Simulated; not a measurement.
# C6Al4Zr3Ge, r2SCAN: a self-consistent calculation at fixed positions

Program: an electronic-structure code (development build), plane waves with its own PAW datasets. The cell is a crystal's, with a point defect. It was generated, and needn't be a real material.

## Input

Lengths are in Å, energies in eV and positions fractional. Keys for the starting density, mixing and convergence are left out.

```yaml
crystal:
  lattice:
    - [1.726266, 2.986216, 0.028898]
    - [-1.719337, 2.982215, -0.035966]
    - [0.316837, -2.009557, 17.022007]
  atoms:
    - { symbol: C, position: [0.9638, 0.072123, 0.993329] }
    - { symbol: Al, position: [0.517278, 0.544133, 0.599555] }
    - { symbol: C, position: [0.382485, 0.360985, 0.172801] }
    - { symbol: Zr, position: [0.897766, 0.966257, 0.746546] }
    - { symbol: C, position: [0.20744, 0.191033, 0.649968] }
    - { symbol: Al, position: [0.484908, 0.430809, 0.326518] }
    - { symbol: C, position: [0.629681, 0.636755, 0.818061] }
    - { symbol: C, position: [0.540766, 0.457365, 0.486501] }
    - { symbol: Al, position: [0.083346, 0.078827, 0.211718] }
    - { symbol: C, position: [0.073321, 0.144511, 0.33992] }
    - { symbol: Al, position: [0.144551, 0.174438, 0.458727] }
    - { symbol: Zr, position: [0.264558, 0.317754, 0.911439] }
    - { symbol: Zr, position: [0.634906, 0.762455, 0.067901] }
    - { symbol: Ge, position: [0.899559, 0.943652, 0.534582] }
kpoints:
  mp_grid: { grid: [6, 6, 1], shift: [0.0, 0.5, 0.0] }
magnetization:
  spin_polarized: false
scf:
  occupations: { method: gaussian, width: 0.0295 }
  lower_state_search: "off"
hamiltonian:
  pseudopotentials: { kind: paw }
  xc: r2scan
total_charge: 1
basis:
  ecutwfc: 500
```

## Result

- Free energy: -20568.3391 eV per cell, -1469.1671 eV per atom (its zero depends on the PAW datasets)
- Energy extrapolated to zero smearing: -20568.3381 eV per cell
- Valence electrons: 85
- k-points at the start of the run: 18
- Spin: not polarised

Electrons near each atom are the smooth valence density's integral over a sphere (radii in Å: C 1.06, Al 1.40, Zr 1.40, Ge 1.40). The spheres may overlap, only waves up to 11 Å⁻¹ are summed, and the values aren't ionic charges.

| Atom | Electrons |
|---|---|
| C 1 | 3.79 |
| Al 2 | 3.42 |
| C 3 | 3.77 |
| Zr 4 | 9.97 |
| C 5 | 3.73 |
| Al 6 | 2.76 |
| C 7 | 3.74 |
| C 8 | 4.26 |
| Al 9 | 2.58 |
| C 10 | 4.04 |
| Al 11 | 3.41 |
| Zr 12 | 9.92 |
| Zr 13 | 9.93 |
| Ge 14 | 14.34 |

Long-wave Fourier components of the smooth valence density, as its integral over the cell times exp(-iG·r), in electrons:

| h k l | d, Å | Re | Im |
|---|---|---|---|
| 0 0 1 | 17.011 | 0.19 | 11.4 |
| 0 0 2 | 8.505 | 12.4 | -4.16 |
| 0 0 3 | 5.670 | -7.39 | 0.16 |
| 0 0 4 | 4.253 | 9.05 | -8.75 |
| 0 0 5 | 3.402 | -11.0 | 12.3 |
| 1 0 0 | 2.986 | 7.37 | 5.03 |
| 1 1 -1 | 2.979 | -7.78 | -8.30 |
| 0 1 -1 | 2.971 | -7.71 | -5.77 |
| 0 1 0 | 2.969 | 11.6 | -1.74 |
| 1 1 0 | 2.963 | 3.41 | 6.61 |
| 1 0 -1 | 2.955 | -7.34 | -10.7 |
| 1 0 1 | 2.928 | -11.9 | 1.70 |
| 1 1 -2 | 2.907 | -2.06 | 3.82 |
| 0 1 -2 | 2.887 | -5.02 | 8.86 |

This state isn't known to be the ground state.
